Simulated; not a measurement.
# Li2Cr5, r2SCAN: a self-consistent calculation at fixed positions

Program: an electronic-structure code (development build), plane waves with its own PAW datasets. The cell is a crystal's, with a point defect. It was generated, and needn't be a real material.

## Input

Lengths are in Å, energies in eV and positions fractional. Keys for the starting density, mixing and convergence are left out.

```yaml
crystal:
  lattice:
    - [6.927134, -0.007373, -0.007007]
    - [-0.003687, 3.457293, 0.007222]
    - [-0.003504, 0.007222, 3.550422]
  atoms:
    - { symbol: Li, position: [0.002618, 0.995097, 0.008001] }
    - { symbol: Li, position: [0.495581, 0.005382, 0.01782] }
    - { symbol: Cr, position: [0.505294, 0.492867, 0.492713] }
    - { symbol: Cr, position: [0.25532, 0.002566, 0.506916] }
    - { symbol: Cr, position: [0.748429, 0.981854, 0.484545] }
    - { symbol: Cr, position: [0.253478, 0.49671, 0.008208] }
    - { symbol: Cr, position: [0.758311, 0.499677, 0.997768] }
kpoints:
  mp_grid: { grid: [3, 5, 5], shift: [0.5, 0.0, 0.5] }
magnetization:
  spin_polarized: false
scf:
  occupations: { method: fermi_dirac, width: 0.0661 }
  lower_state_search: "off"
hamiltonian:
  pseudopotentials: { kind: paw }
  xc: r2scan
basis:
  ecutwfc: 500
```

## Result

- Free energy: -17315.3093 eV per cell, -2473.6156 eV per atom (its zero depends on the PAW datasets)
- Energy extrapolated to zero smearing: -17315.2379 eV per cell
- Valence electrons: 76
- k-points at the start of the run: 38
- Spin: not polarised

Electrons near each atom are the smooth valence density's integral over a sphere (radii in Å: Li 1.40, Cr 1.40). The spheres may overlap, only waves up to 11 Å⁻¹ are summed, and the values aren't ionic charges.

| Atom | Electrons |
|---|---|
| Li 1 | 3.54 |
| Li 2 | 4.06 |
| Cr 3 | 14.01 |
| Cr 4 | 13.70 |
| Cr 5 | 13.73 |
| Cr 6 | 13.68 |
| Cr 7 | 13.66 |

Long-wave Fourier components of the smooth valence density, as its integral over the cell times exp(-iG·r), in electrons:

| h k l | d, Å | Re | Im |
|---|---|---|---|
| 1 0 0 | 6.927 | -13.1 | 0.30 |
| 0 0 1 | 3.550 | -6.10 | -1.80 |
| 2 0 0 | 3.464 | -26.5 | 1.37 |
| 0 1 0 | 3.457 | -6.12 | 0.31 |
| 1 0 -1 | 3.162 | 9.62 | -0.97 |
| 1 0 1 | 3.157 | 11.1 | 0.20 |
| 1 -1 0 | 3.096 | 10.2 | -1.01 |
| 1 1 0 | 3.091 | 7.33 | 0.11 |
| 0 1 1 | 2.482 | -20.5 | -0.63 |
| 2 0 -1 | 2.482 | -4.71 | 1.28 |
| 2 0 1 | 2.477 | -4.79 | 1.51 |
| 0 1 -1 | 2.472 | -20.6 | -0.58 |
| 2 -1 0 | 2.450 | -4.67 | 0.75 |
| 2 1 0 | 2.444 | -4.64 | -1.20 |

This state isn't known to be the ground state.
